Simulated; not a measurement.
# Co6W2, a composed functional: a self-consistent calculation at fixed positions

Program: an electronic-structure code (development build), plane waves with its own PAW datasets. The cell is strained, with displaced atoms. It was generated, and needn't be a real material.

## Input

Lengths are in Å, energies in eV and positions fractional. Keys for the starting density, mixing and convergence are left out.

```yaml
crystal:
  lattice:
    - [2.628451, 4.469206, 0.043766]
    - [-2.538661, 4.417366, -0.016942]
    - [0.048851, 0.012462, 4.090427]
  atoms:
    - { symbol: Co, position: [0.814396, 0.836483, 0.268772] }
    - { symbol: Co, position: [0.168749, 0.651957, 0.74934] }
    - { symbol: Co, position: [0.338235, 0.842795, 0.236221] }
    - { symbol: Co, position: [0.158775, 0.16929, 0.740344] }
    - { symbol: Co, position: [0.825797, 0.339024, 0.247757] }
    - { symbol: Co, position: [0.66101, 0.155198, 0.73085] }
    - { symbol: W, position: [0.315498, 0.336647, 0.236272] }
    - { symbol: W, position: [0.667445, 0.661484, 0.73019] }
kpoints:
  mp_grid: { grid: [4, 4, 5], shift: [0.5, 0.5, 0.0] }
magnetization:
  spin_polarized: false
scf:
  occupations: { method: gaussian, width: 0.0486 }
  lower_state_search: "off"
hamiltonian:
  pseudopotentials: { kind: paw }
  xc:
    exchange: { pbe: { weight: 1.0, kappa: 1.158, mu: 0.2251 } }
    correlation: lyp
basis:
  ecutwfc: 420
```

## Result

- Free energy: -51566.3681 eV per cell, -6445.7960 eV per atom (its zero depends on the PAW datasets)
- Energy extrapolated to zero smearing: -51566.3588 eV per cell
- Valence electrons: 130
- k-points at the start of the run: 40
- Spin: not polarised

Electrons near each atom are the smooth valence density's integral over a sphere (radii in Å: Co 1.39, W 1.40). The spheres may overlap, only waves up to 11 Å⁻¹ are summed, and the values aren't ionic charges.

| Atom | Electrons |
|---|---|
| Co 1 | 17.29 |
| Co 2 | 17.24 |
| Co 3 | 17.25 |
| Co 4 | 17.26 |
| Co 5 | 17.26 |
| Co 6 | 17.24 |
| W 7 | 12.79 |
| W 8 | 12.83 |

Long-wave Fourier components of the smooth valence density, as its integral over the cell times exp(-iG·r), in electrons:

| h k l | d, Å | Re | Im |
|---|---|---|---|
| 1 0 0 | 4.505 | 2.96 | 0.87 |
| 1 1 0 | 4.443 | -0.35 | -0.94 |
| 0 1 0 | 4.427 | 4.10 | -0.69 |
| 0 0 1 | 4.090 | -3.28 | -0.01 |
| 1 0 1 | 3.064 | 9.49 | -2.62 |
| 0 1 -1 | 3.030 | -10.5 | 0.97 |
| 1 1 1 | 3.017 | -10.3 | -0.88 |
| 1 1 -1 | 3.000 | 12.8 | -2.71 |
| 1 0 -1 | 2.993 | -10.6 | -5.71 |
| 0 1 1 | 2.978 | 7.98 | -0.86 |
| 2 1 0 | 2.592 | -10.7 | -0.91 |
| 1 -1 0 | 2.583 | -11.2 | 3.31 |
| 1 2 0 | 2.547 | -11.3 | -1.67 |
| 2 0 0 | 2.252 | -38.3 | -3.06 |

This state isn't known to be the ground state.
